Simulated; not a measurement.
# F6Be3, r2SCAN: a self-consistent calculation at fixed positions

Program: an electronic-structure code (development build), plane waves with its own PAW datasets. The cell matches entry 4324085 of the Crystallography Open Database, at 1.043 times its volume per atom.

## Input

Lengths are in Å, energies in eV and positions fractional. Keys for the starting density, mixing and convergence are left out.

```yaml
crystal:
  lattice:
    - [4.80535041, 0.0, 0.0]
    - [-2.4026752, 4.16155108, 0.0]
    - [0.0, 0.0, 5.26012983]
  atoms:
    - { symbol: F, position: [0.4164, 0.2671, 0.21312] }
    - { symbol: F, position: [0.7329, 0.1493, 0.54645] }
    - { symbol: F, position: [0.8507, 0.5836, 0.87979] }
    - { symbol: F, position: [0.2671, 0.4164, 0.78688] }
    - { symbol: F, position: [0.1493, 0.7329, 0.45355] }
    - { symbol: F, position: [0.5836, 0.8507, 0.12021] }
    - { symbol: Be, position: [0.47, 0.0, 0.3333] }
    - { symbol: Be, position: [0.0, 0.47, 0.66663] }
    - { symbol: Be, position: [0.53, 0.53, 0.99997] }
kpoints:
  mp_grid: { grid: [4, 4, 4], shift: [0.0, 0.0, 0.5] }
magnetization:
  spin_polarized: false
scf:
  occupations: { method: fermi_dirac }
  lower_state_search: "off"
hamiltonian:
  pseudopotentials: { kind: paw }
  xc: r2scan
basis:
  ecutwfc: 500
```

## Result

- Free energy: -5152.6158 eV per cell, -572.5129 eV per atom (its zero depends on the PAW datasets)
- Energy extrapolated to zero smearing: -5152.6158 eV per cell
- Valence electrons: 48
- k-points at the start of the run: 12
- Spin: not polarised

Electrons near each atom are the smooth valence density's integral over a sphere (radii in Å: F 0.96, Be 1.31). The spheres may overlap, only waves up to 11 Å⁻¹ are summed, and the values aren't ionic charges.

| Atom | Electrons |
|---|---|
| F 1 | 6.85 |
| F 2 | 6.85 |
| F 3 | 6.85 |
| F 4 | 6.85 |
| F 5 | 6.85 |
| F 6 | 6.85 |
| Be 7 | 5.40 |
| Be 8 | 5.40 |
| Be 9 | 5.40 |

Long-wave Fourier components of the smooth valence density, as its integral over the cell times exp(-iG·r), in electrons:

| h k l | d, Å | Re | Im |
|---|---|---|---|
| 0 1 0 | 4.162 | -5.51 | 0.00 |
| 1 -1 0 | 4.162 | -5.51 | 0.00 |
| 1 0 0 | 4.162 | -5.51 | 0.00 |
| 0 1 1 | 3.264 | -4.09 | -7.09 |
| 0 1 -1 | 3.264 | -7.10 | 12.3 |
| 1 0 1 | 3.264 | -7.10 | 12.3 |
| 1 0 -1 | 3.264 | -4.09 | -7.09 |
| 1 -1 1 | 3.264 | 8.19 | 0.00 |
| 1 -1 -1 | 3.264 | 14.2 | 0.00 |
| 1 1 0 | 2.403 | -5.71 | 11.2 |
| 1 -2 0 | 2.403 | -5.71 | 11.2 |
| 2 -1 0 | 2.403 | -5.71 | -11.2 |
| 0 1 2 | 2.223 | 1.43 | -2.47 |
| 0 1 -2 | 2.223 | 9.58 | 16.6 |

This state isn't known to be the ground state.
